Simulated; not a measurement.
# Pt5AsBe, PBE: a self-consistent calculation at fixed positions

Program: an electronic-structure code (development build), plane waves with its own PAW datasets. The cell is a known structure type with other elements put in, at an estimated volume. It was generated, and needn't be a real material.

## Input

Lengths are in Å, energies in eV and positions fractional. Keys for the starting density, mixing and convergence are left out.

```yaml
crystal:
  lattice:
    - [3.818915, 0.0, 0.0]
    - [0.0, 3.818915, 0.0]
    - [0.0, 0.0, 6.890039]
  atoms:
    - { symbol: Pt, position: [0.0, 0.5, 0.27938] }
    - { symbol: Pt, position: [0.5, 0.0, 0.27938] }
    - { symbol: Pt, position: [0.0, 0.5, 0.72062] }
    - { symbol: Pt, position: [0.5, 0.0, 0.72062] }
    - { symbol: Pt, position: [0.0, 0.0, 0.0] }
    - { symbol: As, position: [0.0, 0.0, 0.5] }
    - { symbol: Be, position: [0.5, 0.5, 0.0] }
kpoints:
  mp_grid: { grid: [5, 5, 3], shift: [0.5, 0.5, 0.0] }
magnetization:
  spin_polarized: false
scf:
  occupations: { method: fermi_dirac }
  lower_state_search: "off"
hamiltonian:
  pseudopotentials: { kind: paw }
  xc: pbe
basis:
  ecutwfc: 420
```

## Result

- Free energy: -67565.2331 eV per cell, -9652.1762 eV per atom (its zero depends on the PAW datasets)
- Energy extrapolated to zero smearing: -67565.1930 eV per cell
- Valence electrons: 107
- k-points at the start of the run: 12
- Spin: not polarised

Electrons near each atom are the smooth valence density's integral over a sphere (radii in Å: Pt 1.40, As 1.40, Be 1.31). The spheres may overlap, only waves up to 11 Å⁻¹ are summed, and the values aren't ionic charges.

| Atom | Electrons |
|---|---|
| Pt 1 | 17.30 |
| Pt 2 | 17.30 |
| Pt 3 | 17.30 |
| Pt 4 | 17.30 |
| Pt 5 | 17.17 |
| As 6 | 15.09 |
| Be 7 | 1.69 |

Long-wave Fourier components of the smooth valence density, as its integral over the cell times exp(-iG·r), in electrons:

| h k l | d, Å | Re | Im |
|---|---|---|---|
| 0 0 1 | 6.890 | -7.78 | 0.00 |
| 0 1 0 | 3.819 | 23.5 | 0.00 |
| 1 0 0 | 3.819 | 23.5 | 0.00 |
| 0 0 2 | 3.445 | -21.6 | 0.00 |
| 0 1 1 | 3.340 | 0.60 | 0.00 |
| 0 1 -1 | 3.340 | 0.60 | 0.00 |
| 1 0 1 | 3.340 | 0.60 | 0.00 |
| 1 0 -1 | 3.340 | 0.60 | 0.00 |
| 1 1 0 | 2.700 | -19.6 | 0.00 |
| 1 -1 0 | 2.700 | -19.6 | 0.00 |
| 0 1 2 | 2.558 | 17.9 | 0.00 |
| 0 1 -2 | 2.558 | 17.9 | 0.00 |
| 1 0 2 | 2.558 | 17.9 | 0.00 |
| 1 0 -2 | 2.558 | 17.9 | 0.00 |

This state isn't known to be the ground state.
